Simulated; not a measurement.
# RbInF4, PBE: a self-consistent calculation at fixed positions

Program: an electronic-structure code (development build), plane waves with its own PAW datasets. The cell is a known structure type with other elements put in, then strained and with its atoms displaced. It was generated, and needn't be a real material.

## Input

Lengths are in Å, energies in eV and positions fractional. Keys for the starting density, mixing and convergence are left out.

```yaml
crystal:
  lattice:
    - [3.741491, 0.050474, 0.028963]
    - [0.050474, 3.912116, 0.000324]
    - [0.049921, 0.000559, 6.645489]
  atoms:
    - { symbol: Rb, position: [0.504644, 0.488732, 0.510437] }
    - { symbol: In, position: [0.983874, 0.995167, 0.005443] }
    - { symbol: F, position: [0.497606, 0.975408, 0.011779] }
    - { symbol: F, position: [0.991502, 0.484283, 0.010702] }
    - { symbol: F, position: [0.972877, 0.011149, 0.26467] }
    - { symbol: F, position: [0.016275, 0.988741, 0.707707] }
kpoints:
  mp_grid: { grid: [5, 5, 3], shift: [0.0, 0.0, 0.5] }
magnetization:
  spin_polarized: false
scf:
  occupations: { method: fermi_dirac }
  lower_state_search: "off"
hamiltonian:
  pseudopotentials: { kind: paw }
  xc: pbe
basis:
  ecutwfc: 420
```

## Result

- Free energy: -12099.9822 eV per cell, -2016.6637 eV per atom (its zero depends on the PAW datasets)
- Energy extrapolated to zero smearing: -12099.9822 eV per cell
- Valence electrons: 50
- k-points at the start of the run: 38
- Spin: not polarised

Electrons near each atom are the smooth valence density's integral over a sphere (radii in Å: Rb 1.40, In 1.40, F 0.96). The spheres may overlap, only waves up to 11 Å⁻¹ are summed, and the values aren't ionic charges.

| Atom | Electrons |
|---|---|
| Rb 1 | 7.44 |
| In 2 | 13.32 |
| F 3 | 6.91 |
| F 4 | 6.85 |
| F 5 | 6.89 |
| F 6 | 6.74 |

Long-wave Fourier components of the smooth valence density, as its integral over the cell times exp(-iG·r), in electrons:

| h k l | d, Å | Re | Im |
|---|---|---|---|
| 0 0 1 | 6.645 | 14.9 | -1.05 |
| 0 1 0 | 3.911 | 15.9 | 0.23 |
| 1 0 0 | 3.740 | 15.6 | 1.68 |
| 0 1 -1 | 3.371 | 11.5 | 1.64 |
| 0 1 1 | 3.370 | 10.0 | 0.03 |
| 0 0 2 | 3.322 | 13.5 | -4.68 |
| 1 0 1 | 3.281 | 12.2 | 0.30 |
| 1 0 -1 | 3.238 | 8.87 | 1.60 |
| 1 1 0 | 2.740 | 10.7 | -0.25 |
| 1 -1 0 | 2.668 | 10.2 | 1.43 |
| 1 1 1 | 2.543 | -7.86 | -0.35 |
| 0 1 -2 | 2.532 | -6.24 | 1.95 |
| 0 1 2 | 2.532 | -5.70 | -1.38 |
| 1 1 -1 | 2.523 | -8.90 | -1.41 |

This state isn't known to be the ground state.
